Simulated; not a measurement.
# Fe2K2S4, RPBE +U: a self-consistent calculation at fixed positions

Program: an electronic-structure code (development build), plane waves with its own PAW datasets. The cell matches entry 1008340 of the Crystallography Open Database, at 1.038 times its volume per atom.

## Input

Lengths are in Å, energies in eV and positions fractional. Keys for the starting density, mixing and convergence are left out.

```yaml
crystal:
  lattice:
    - [3.55814577, 5.6708581, 0.0]
    - [3.55814577, -5.6708581, 0.0]
    - [2.15797389, 0.0, -5.01075827]
  atoms:
    - { symbol: Fe, position: [0.999, 0.001, 0.75] }
    - { symbol: Fe, position: [0.001, 0.999, 0.25] }
    - { symbol: K, position: [0.35, 0.65, 0.75] }
    - { symbol: K, position: [0.65, 0.35, 0.25] }
    - { symbol: S, position: [0.313, 0.083, 0.878] }
    - { symbol: S, position: [0.917, 0.687, 0.622] }
    - { symbol: S, position: [0.687, 0.917, 0.122] }
    - { symbol: S, position: [0.083, 0.313, 0.378] }
kpoints:
  mp_grid: { grid: [3, 3, 4], shift: [0.0, 0.0, 0.0] }
magnetization:
  spin_polarized: false
scf:
  occupations: { method: fermi_dirac }
  lower_state_search: "off"
hamiltonian:
  pseudopotentials: { kind: paw }
  xc: rpbe
  hubbard:
    projectors: all-electron-ortho-atomic
    sites: [{ species: Fe, l: d, u_eff: 6.56 }]
basis:
  ecutwfc: 420
```

## Result

- Free energy: -15670.4633 eV per cell, -1958.8079 eV per atom (its zero depends on the PAW datasets)
- Energy extrapolated to zero smearing: -15670.3823 eV per cell
- Valence electrons: 74
- k-points at the start of the run: 14
- Spin: not polarised

Electrons near each atom are the smooth valence density's integral over a sphere (radii in Å: Fe 1.40, K 1.40, S 1.32). The spheres may overlap, only waves up to 11 Å⁻¹ are summed, and the values aren't ionic charges.

| Atom | Electrons |
|---|---|
| Fe 1 | 15.79 |
| Fe 2 | 15.79 |
| K 3 | 7.82 |
| K 4 | 7.82 |
| S 5 | 5.32 |
| S 6 | 5.32 |
| S 7 | 5.32 |
| S 8 | 5.32 |

Eigenvalues of the Hubbard occupation matrices (for one spin):

- Fe 1 3d: 0.18 0.56 0.66 0.96 0.99
- Fe 2 3d: 0.18 0.56 0.66 0.96 0.99

Long-wave Fourier components of the smooth valence density, as its integral over the cell times exp(-iG·r), in electrons:

| h k l | d, Å | Re | Im |
|---|---|---|---|
| 1 -1 0 | 5.671 | 26.6 | 0.00 |
| 0 1 0 | 5.663 | 24.7 | 0.00 |
| 1 0 0 | 5.663 | 24.7 | 0.00 |
| 0 1 1 | 4.620 | -5.38 | 0.00 |
| 1 0 1 | 4.620 | 5.38 | 0.00 |
| 1 -1 1 | 3.755 | -1.74 | 0.00 |
| 1 -1 -1 | 3.755 | 1.74 | 0.00 |
| 1 -2 0 | 3.272 | 31.9 | 0.00 |
| 2 -1 0 | 3.272 | 31.9 | 0.00 |
| 1 1 0 | 3.268 | 25.2 | 0.00 |
| 0 1 -1 | 3.242 | 15.7 | 0.00 |
| 1 0 -1 | 3.242 | -15.7 | 0.00 |
| 1 -2 -1 | 3.028 | 1.39 | 0.00 |
| 2 -1 1 | 3.028 | -1.39 | 0.00 |

A later search on this cell and these settings reached a state 104 meV per atom lower, so the state above isn't the ground state.
